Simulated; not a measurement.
# Au2Bi4, r2SCAN: a self-consistent calculation at fixed positions

Program: an electronic-structure code (development build), plane waves with its own PAW datasets. The cell is a known structure type with other elements put in, at an estimated volume. It was generated, and needn't be a real material.

## Input

Lengths are in Å, energies in eV and positions fractional. Keys for the starting density, mixing and convergence are left out.

```yaml
crystal:
  lattice:
    - [0.0, 0.0, 5.703594]
    - [3.693592, -3.693592, 2.851797]
    - [3.693592, 3.693592, -2.851797]
  atoms:
    - { symbol: Au, position: [0.25, 0.0, 0.0] }
    - { symbol: Au, position: [0.75, 0.0, 0.0] }
    - { symbol: Bi, position: [0.667, 0.5, 0.834] }
    - { symbol: Bi, position: [0.167, 0.166, 0.5] }
    - { symbol: Bi, position: [0.333, 0.5, 0.166] }
    - { symbol: Bi, position: [0.833, 0.834, 0.5] }
kpoints:
  mp_grid: { grid: [4, 4, 4], shift: [0.0, 0.5, 0.5] }
magnetization:
  spin_polarized: false
scf:
  occupations: { method: fermi_dirac }
  lower_state_search: "off"
hamiltonian:
  pseudopotentials: { kind: paw }
  xc: r2scan
basis:
  ecutwfc: 500
```

## Result

- Free energy: -75970.5452 eV per cell, -12661.7575 eV per atom (its zero depends on the PAW datasets)
- Energy extrapolated to zero smearing: -75970.5078 eV per cell
- Valence electrons: 98
- k-points at the start of the run: 11
- Spin: not polarised

Electrons near each atom are the smooth valence density's integral over a sphere (radii in Å: Au 1.40, Bi 1.40). The spheres may overlap, only waves up to 11 Å⁻¹ are summed, and the values aren't ionic charges.

| Atom | Electrons |
|---|---|
| Au 1 | 17.87 |
| Au 2 | 17.87 |
| Bi 3 | 12.75 |
| Bi 4 | 12.75 |
| Bi 5 | 12.75 |
| Bi 6 | 12.75 |

Long-wave Fourier components of the smooth valence density, as its integral over the cell times exp(-iG·r), in electrons:

| h k l | d, Å | Re | Im |
|---|---|---|---|
| 0 0 1 | 5.223 | 20.4 | 0.00 |
| 0 1 0 | 5.223 | 20.4 | 0.00 |
| 0 1 1 | 3.694 | 8.17 | 0.00 |
| 0 1 -1 | 3.694 | 8.17 | 0.00 |
| 1 0 1 | 2.859 | -22.3 | 0.00 |
| 1 0 -2 | 2.859 | 22.3 | 0.00 |
| 1 1 1 | 2.859 | 22.3 | 0.00 |
| 1 1 -2 | 2.859 | -22.3 | 0.00 |
| 1 2 0 | 2.859 | -22.3 | 0.00 |
| 1 2 -1 | 2.859 | 22.3 | 0.00 |
| 1 -1 0 | 2.859 | 22.3 | 0.00 |
| 1 -1 -1 | 2.859 | -22.3 | 0.00 |
| 2 1 -1 | 2.852 | 7.26 | 0.00 |
| 0 0 2 | 2.612 | 27.3 | 0.00 |

This state isn't known to be the ground state.
